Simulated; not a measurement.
# MgN2Be2, PBE: a self-consistent calculation at fixed positions

Program: an electronic-structure code (development build), plane waves with its own PAW datasets. The cell matches entry 1535035 of the Crystallography Open Database, at 1.019 times its volume per atom.

## Input

Lengths are in Å, energies in eV and positions fractional. Keys for the starting density, mixing and convergence are left out.

```yaml
crystal:
  lattice:
    - [1.486875, 2.575338, 0.0]
    - [-1.486875, 2.575338, 0.0]
    - [0.0, 0.0, 5.119764]
  atoms:
    - { symbol: Mg, position: [0.0, 0.0, 0.0] }
    - { symbol: "N", position: [0.33333, 0.33334, 0.2759] }
    - { symbol: "N", position: [0.66667, 0.66666, 0.7241] }
    - { symbol: Be, position: [0.33333, 0.33334, 0.622] }
    - { symbol: Be, position: [0.66667, 0.66666, 0.378] }
kpoints:
  mp_grid: { grid: [7, 7, 4], shift: [0.0, 0.0, 0.0] }
magnetization:
  spin_polarized: false
scf:
  occupations: { method: fermi_dirac }
  lower_state_search: "off"
hamiltonian:
  pseudopotentials: { kind: paw }
  xc: pbe
basis:
  ecutwfc: 420
```

## Result

- Free energy: -2882.4666 eV per cell, -576.4933 eV per atom (its zero depends on the PAW datasets)
- Energy extrapolated to zero smearing: -2882.4666 eV per cell
- Valence electrons: 24
- k-points at the start of the run: 28
- Spin: not polarised

Electrons near each atom are the smooth valence density's integral over a sphere (radii in Å: Mg 1.40, N 1.02, Be 1.31). The spheres may overlap, only waves up to 11 Å⁻¹ are summed, and the values aren't ionic charges.

| Atom | Electrons |
|---|---|
| Mg 1 | 9.59 |
| N 2 | 5.11 |
| N 3 | 5.11 |
| Be 4 | 3.49 |
| Be 5 | 3.49 |

Long-wave Fourier components of the smooth valence density, as the integral over the cell of the density times exp(-iG·r), in electrons:

| h k l | d, Å | Re | Im |
|---|---|---|---|
| 0 0 1 | 5.120 | 5.27 | 0.00 |
| 0 1 0 | 2.575 | 3.19 | 0.00 |
| 1 0 0 | 2.575 | 3.19 | 0.00 |
| 1 1 0 | 2.575 | 3.19 | 0.00 |
| 0 0 2 | 2.560 | 0.83 | 0.00 |
| 0 1 1 | 2.301 | 2.61 | 0.00 |
| 0 1 -1 | 2.301 | 11.1 | 0.00 |
| 1 0 1 | 2.301 | 2.61 | 0.00 |
| 1 0 -1 | 2.301 | 11.1 | 0.00 |
| 1 1 1 | 2.301 | 11.1 | 0.00 |
| 1 1 -1 | 2.301 | 2.61 | 0.00 |
| 0 1 2 | 1.816 | 7.89 | 0.00 |
| 0 1 -2 | 1.816 | 6.11 | 0.00 |
| 1 0 2 | 1.816 | 7.89 | 0.00 |

This state isn't known to be the ground state.
